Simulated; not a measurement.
# SIr, PBEsol with spin-orbit coupling: a self-consistent calculation at fixed positions

Program: an electronic-structure code (development build), plane waves with its own PAW datasets. The cell is a known structure type with other elements put in, at an estimated volume. It was generated, and needn't be a real material.

## Input

Lengths are in Å, energies in eV and positions fractional. Keys for the starting density, mixing and convergence are left out.

```yaml
crystal:
  lattice:
    - [0.0, 2.429202, 2.429202]
    - [2.429202, 0.0, 2.429202]
    - [2.429202, 2.429202, 0.0]
  atoms:
    - { symbol: S, position: [0.5, 0.5, 0.5] }
    - { symbol: Ir, position: [0.0, 0.0, 0.0] }
kpoints:
  mp_grid: { grid: [6, 6, 6], shift: [0.0, 0.0, 0.0] }
magnetization:
  noncollinear: true
  spin_orbit: true
scf:
  occupations: { method: gaussian, width: 0.0259 }
hamiltonian:
  pseudopotentials: { kind: paw_fr }
  xc: pbesol
basis:
  ecutwfc: 420
```

## Result

- Free energy: -12714.4938 eV per cell, -6357.2469 eV per atom (its zero depends on the PAW datasets)
- Energy extrapolated to zero smearing: -12714.4928 eV per cell
- Valence electrons: 23
- k-points at the start of the run: 16
- Spin: spinor wavefunctions, with every site's spin moment under 0.01 μB

Electrons near each atom are the smooth valence density's integral over a sphere (radii in Å: S 1.32, Ir 1.40). The spheres may overlap, only waves up to 11 Å⁻¹ are summed, and the values aren't ionic charges.

| Atom | Electrons |
|---|---|
| S 1 | 5.78 |
| Ir 2 | 16.17 |

Long-wave Fourier components of the smooth valence density, as its integral over the cell times exp(-iG·r), in electrons:

| h k l | d, Å | Re | Im |
|---|---|---|---|
| 0 1 0 | 2.805 | 7.05 | 0.00 |
| 1 0 0 | 2.805 | 7.05 | 0.00 |
| 1 1 1 | 2.805 | 7.05 | 0.00 |
| 0 0 1 | 2.805 | 7.05 | 0.00 |
| 0 1 1 | 2.429 | 9.36 | 0.00 |
| 1 0 1 | 2.429 | 9.36 | 0.00 |
| 1 1 0 | 2.429 | 9.36 | 0.00 |
| 1 -1 0 | 1.718 | 4.45 | 0.00 |
| 1 2 1 | 1.718 | 4.45 | 0.00 |
| 2 1 1 | 1.718 | 4.45 | 0.00 |
| 0 1 -1 | 1.718 | 4.45 | 0.00 |
| 1 0 -1 | 1.718 | 4.45 | 0.00 |
| 1 1 2 | 1.718 | 4.45 | 0.00 |
| 1 -1 1 | 1.465 | 2.73 | 0.00 |

This state isn't known to be the ground state.
